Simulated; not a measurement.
# MnF6S, a composed functional: a self-consistent calculation at fixed positions

Program: an electronic-structure code (development build), plane waves with its own PAW datasets. The cell is a known structure type with other elements put in, at an estimated volume. It was generated, and needn't be a real material.

## Input

Lengths are in Å, energies in eV and positions fractional. Keys for the starting density, mixing and convergence are left out.

```yaml
crystal:
  lattice:
    - [5.14948008, 0.0, 0.0]
    - [-2.57474055, 4.45958565, 0.0]
    - [-2.57474055, 1.48652889, 4.76300864]
  atoms:
    - { symbol: Mn, position: [0.5, 0.5, 0.5] }
    - { symbol: F, position: [0.242, 0.118, 0.751] }
    - { symbol: F, position: [0.882, 0.373, 0.751] }
    - { symbol: F, position: [0.627, 0.758, 0.751] }
    - { symbol: F, position: [0.758, 0.882, 0.249] }
    - { symbol: F, position: [0.118, 0.627, 0.249] }
    - { symbol: F, position: [0.373, 0.242, 0.249] }
    - { symbol: S, position: [0.0, 0.0, 0.0] }
kpoints:
  mp_grid: { grid: [4, 4, 4], shift: [0.0, 0.0, 0.5] }
magnetization:
  spin_polarized: false
scf:
  occupations: { method: fermi_dirac }
  lower_state_search: "off"
hamiltonian:
  pseudopotentials: { kind: paw }
  xc:
    exchange: { pbe: { weight: 1.0, kappa: 0.841, mu: 0.2547 } }
    correlation: pbesol
basis:
  ecutwfc: 420
```

## Result

- Free energy: -9700.9501 eV per cell, -1212.6188 eV per atom (its zero depends on the PAW datasets)
- Energy extrapolated to zero smearing: -9700.8140 eV per cell
- Valence electrons: 63
- k-points at the start of the run: 12
- Spin: not polarised

Electrons near each atom are the smooth valence density's integral over a sphere (radii in Å: Mn 1.40, F 0.96, S 1.32). The spheres may overlap, only waves up to 11 Å⁻¹ are summed, and the values aren't ionic charges.

| Atom | Electrons |
|---|---|
| Mn 1 | 14.38 |
| F 2 | 6.64 |
| F 3 | 6.64 |
| F 4 | 6.64 |
| F 5 | 6.64 |
| F 6 | 6.64 |
| F 7 | 6.64 |
| S 8 | 5.06 |

Long-wave Fourier components of the smooth valence density, as its integral over the cell times exp(-iG·r), in electrons:

| h k l | d, Å | Re | Im |
|---|---|---|---|
| 0 0 1 | 4.763 | -8.39 | 0.00 |
| 0 1 0 | 4.257 | -7.42 | 0.00 |
| 1 0 0 | 4.257 | -7.42 | 0.00 |
| 1 -1 -1 | 4.257 | -7.42 | 0.00 |
| 0 1 1 | 3.783 | 19.1 | 0.00 |
| 1 -1 0 | 3.783 | 19.1 | 0.00 |
| 1 0 -1 | 3.783 | 19.1 | 0.00 |
| 0 1 -1 | 2.788 | 7.65 | 0.00 |
| 1 0 1 | 2.788 | 7.65 | 0.00 |
| 1 -1 -2 | 2.788 | 7.65 | 0.00 |
| 1 1 0 | 2.575 | -3.01 | 0.00 |
| 1 -2 -1 | 2.575 | -3.01 | 0.00 |
| 2 -1 -1 | 2.575 | -3.01 | 0.00 |
| 0 1 2 | 2.406 | -8.27 | 0.00 |

This state isn't known to be the ground state.
